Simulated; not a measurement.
# Pb2F2Te2, Hartree-Fock: a self-consistent calculation at fixed positions

Program: an electronic-structure code (development build), plane waves with its own PAW datasets. The cell is a known structure type with other elements put in, at an estimated volume. It was generated, and needn't be a real material.

## Input

Lengths are in Å, energies in eV and positions fractional. Keys for the starting density, mixing and convergence are left out.

```yaml
crystal:
  lattice:
    - [4.064771, 0.0, 0.0]
    - [0.0, 4.064771, 0.0]
    - [0.0, 0.0, 8.441494]
  atoms:
    - { symbol: Pb, position: [0.25, 0.25, 0.16392] }
    - { symbol: Pb, position: [0.75, 0.75, 0.83608] }
    - { symbol: F, position: [0.25, 0.25, 0.66297] }
    - { symbol: F, position: [0.75, 0.75, 0.33703] }
    - { symbol: Te, position: [0.75, 0.25, 0.0] }
    - { symbol: Te, position: [0.25, 0.75, 0.0] }
kpoints:
  mp_grid: { grid: [3, 3, 1], shift: [0, 0, 0] }
magnetization:
  spin_polarized: false
scf:
  occupations: { method: fermi_dirac, width: 0.0907 }
hamiltonian:
  pseudopotentials: { kind: paw }
  xc: hf
basis:
  ecutwfc: 420
```

## Result

The hybrid ran on the mesh above. Its free energy and density were then corrected to a 5×5×2 mesh, by adding the change that a PBE run showed between the two meshes.

- Free energy: -38955.3300 eV per cell, -6492.5550 eV per atom (its zero depends on the PAW datasets)
- Valence electrons: 74
- k-points at the start of the run: 3
- Spin: not polarised

Electrons near each atom are the smooth valence density's integral over a sphere (radii in Å: Pb 1.40, F 0.96, Te 1.40). The spheres may overlap, only waves up to 11 Å⁻¹ are summed, and the values aren't ionic charges.

| Atom | Electrons |
|---|---|
| Pb 1 | 12.61 |
| Pb 2 | 12.61 |
| F 3 | 6.74 |
| F 4 | 6.74 |
| Te 5 | 15.04 |
| Te 6 | 15.04 |

Long-wave Fourier components of the smooth valence density, as its integral over the cell times exp(-iG·r), in electrons:

| h k l | d, Å | Re | Im |
|---|---|---|---|
| 0 0 1 | 8.441 | 34.8 | 0.00 |
| 0 0 2 | 4.221 | 8.96 | 0.00 |
| 0 1 1 | 3.662 | -4.52 | 0.00 |
| 0 1 -1 | 3.662 | 4.52 | 0.00 |
| 1 0 1 | 3.662 | -4.52 | 0.00 |
| 1 0 -1 | 3.662 | 4.52 | 0.00 |
| 0 1 2 | 2.928 | -22.9 | 0.00 |
| 0 1 -2 | 2.928 | 22.9 | 0.00 |
| 1 0 2 | 2.928 | -22.9 | 0.00 |
| 1 0 -2 | 2.928 | 22.9 | 0.00 |
| 1 1 0 | 2.874 | -7.16 | 0.00 |
| 1 -1 0 | 2.874 | 7.16 | 0.00 |
| 0 0 3 | 2.814 | 14.6 | 0.00 |
| 1 1 1 | 2.721 | 15.7 | 0.00 |

This state isn't known to be the ground state.
